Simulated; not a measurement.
# VF3K, PBE: a self-consistent calculation at fixed positions

Program: an electronic-structure code (development build), plane waves with its own PAW datasets. The cell is strained, with displaced atoms. It was generated, and needn't be a real material.

## Input

Lengths are in Å, energies in eV and positions fractional. Keys for the starting density, mixing and convergence are left out.

```yaml
crystal:
  lattice:
    - [4.213955, -0.004299, 0.027186]
    - [-0.004299, 4.311176, 0.04821]
    - [0.027186, 0.04821, 4.139845]
  atoms:
    - { symbol: V, position: [0.498702, 0.483826, 0.487723] }
    - { symbol: F, position: [0.51022, 0.501907, 0.056129] }
    - { symbol: F, position: [0.022974, 0.492949, 0.542723] }
    - { symbol: F, position: [0.450475, 0.053391, 0.524462] }
    - { symbol: K, position: [0.018421, 0.017025, 0.967059] }
kpoints:
  mp_grid: { grid: [4, 4, 4], shift: [0.0, 0.0, 0.0] }
magnetization:
  spin_polarized: false
scf:
  occupations: { method: fermi_dirac }
  lower_state_search: "off"
hamiltonian:
  pseudopotentials: { kind: paw }
  xc: pbe
basis:
  ecutwfc: 420
```

## Result

- Free energy: -6877.7157 eV per cell, -1375.5431 eV per atom (its zero depends on the PAW datasets)
- Energy extrapolated to zero smearing: -6877.5822 eV per cell
- Valence electrons: 43
- k-points at the start of the run: 36
- Spin: not polarised

Electrons near each atom are the smooth valence density's integral over a sphere (radii in Å: V 1.40, F 0.96, K 1.40). The spheres may overlap, only waves up to 11 Å⁻¹ are summed, and the values aren't ionic charges.

| Atom | Electrons |
|---|---|
| V 1 | 12.81 |
| F 2 | 6.76 |
| F 3 | 6.71 |
| F 4 | 6.74 |
| K 5 | 7.84 |

Long-wave Fourier components of the smooth valence density, as its integral over the cell times exp(-iG·r), in electrons:

| h k l | d, Å | Re | Im |
|---|---|---|---|
| 0 1 0 | 4.310 | -10.3 | -4.01 |
| 1 0 0 | 4.214 | -9.65 | -3.25 |
| 0 0 1 | 4.139 | -10.1 | 1.02 |
| 0 1 1 | 3.020 | 8.68 | 5.38 |
| 1 -1 0 | 3.017 | 9.10 | -3.43 |
| 1 1 0 | 3.010 | 7.77 | 0.08 |
| 1 0 1 | 2.972 | 8.67 | 6.47 |
| 0 1 -1 | 2.952 | 7.74 | -0.49 |
| 1 0 -1 | 2.934 | 7.21 | -1.93 |
| 1 1 1 | 2.464 | 10.7 | -6.09 |
| 1 -1 -1 | 2.446 | 9.65 | 5.67 |
| 1 -1 1 | 2.430 | 9.71 | -0.84 |
| 1 1 -1 | 2.405 | 10.5 | 0.83 |
| 0 2 0 | 2.155 | 21.4 | -1.88 |

This state isn't known to be the ground state.
